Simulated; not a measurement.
# Y2B12, PBE: a self-consistent calculation at fixed positions

Program: an electronic-structure code (development build), plane waves with its own PAW datasets. The cell is strained, with displaced atoms. It was generated, and needn't be a real material.

## Input

Lengths are in Å, energies in eV and positions fractional. Keys for the starting density, mixing and convergence are left out.

```yaml
crystal:
  lattice:
    - [3.883367, -0.007818, -3.949578]
    - [-0.001541, 3.97797, 0.006276]
    - [3.959742, 0.004735, 4.025953]
  atoms:
    - { symbol: "Y", position: [0.000551, 0.001454, 0.994955] }
    - { symbol: "Y", position: [0.497929, 0.005221, 0.497053] }
    - { symbol: B, position: [0.350094, 0.498122, 0.851521] }
    - { symbol: B, position: [0.852127, 0.497, 0.351724] }
    - { symbol: B, position: [0.995405, 0.210596, 0.504167] }
    - { symbol: B, position: [0.500578, 0.220247, 0.001237] }
    - { symbol: B, position: [0.14652, 0.499929, 0.645313] }
    - { symbol: B, position: [0.645378, 0.499821, 0.150478] }
    - { symbol: B, position: [0.996296, 0.798244, 0.497755] }
    - { symbol: B, position: [0.506731, 0.791809, 0.008489] }
    - { symbol: B, position: [0.151942, 0.498781, 0.356026] }
    - { symbol: B, position: [0.641474, 0.497548, 0.850301] }
    - { symbol: B, position: [0.349519, 0.498872, 0.145424] }
    - { symbol: B, position: [0.861139, 0.49543, 0.643832] }
kpoints:
  mp_grid: { grid: [3, 5, 3], shift: [0.5, 0.5, 0.5] }
magnetization:
  spin_polarized: false
scf:
  occupations: { method: fermi_dirac, width: 0.0223 }
  lower_state_search: "off"
hamiltonian:
  pseudopotentials: { kind: paw }
  xc: pbe
basis:
  ecutwfc: 420
```

## Result

- Free energy: -9572.0922 eV per cell, -683.7209 eV per atom (its zero depends on the PAW datasets)
- Energy extrapolated to zero smearing: -9572.0912 eV per cell
- Valence electrons: 58
- k-points at the start of the run: 23
- Spin: not polarised

Electrons near each atom are the smooth valence density's integral over a sphere (radii in Å: Y 1.40, B 1.15). The spheres may overlap, only waves up to 11 Å⁻¹ are summed, and the values aren't ionic charges.

| Atom | Electrons |
|---|---|
| Y 1 | 8.82 |
| Y 2 | 8.82 |
| B 3 | 4.06 |
| B 4 | 4.06 |
| B 5 | 4.12 |
| B 6 | 4.12 |
| B 7 | 4.15 |
| B 8 | 4.12 |
| B 9 | 3.96 |
| B 10 | 3.95 |
| B 11 | 3.98 |
| B 12 | 3.98 |
| B 13 | 4.05 |
| B 14 | 4.11 |

Long-wave Fourier components of the smooth valence density, as its integral over the cell times exp(-iG·r), in electrons:

| h k l | d, Å | Re | Im |
|---|---|---|---|
| 0 0 1 | 5.646 | -0.16 | -0.02 |
| 1 0 0 | 5.538 | 0.02 | -0.13 |
| 1 0 -1 | 3.987 | -0.30 | -0.54 |
| 0 1 0 | 3.978 | -0.39 | -0.56 |
| 1 0 1 | 3.921 | -0.04 | 0.57 |
| 0 1 1 | 3.254 | 0.11 | 0.21 |
| 0 1 -1 | 3.249 | -0.21 | 0.10 |
| 1 -1 0 | 3.235 | 0.15 | -0.01 |
| 1 1 0 | 3.227 | 0.14 | 0.23 |
| 0 0 2 | 2.823 | 12.1 | 0.24 |
| 1 -1 -1 | 2.821 | 12.4 | -0.04 |
| 1 1 -1 | 2.812 | 12.2 | -0.27 |
| 1 -1 1 | 2.794 | 12.0 | 0.34 |
| 1 1 1 | 2.791 | 11.8 | 0.23 |

This state isn't known to be the ground state.
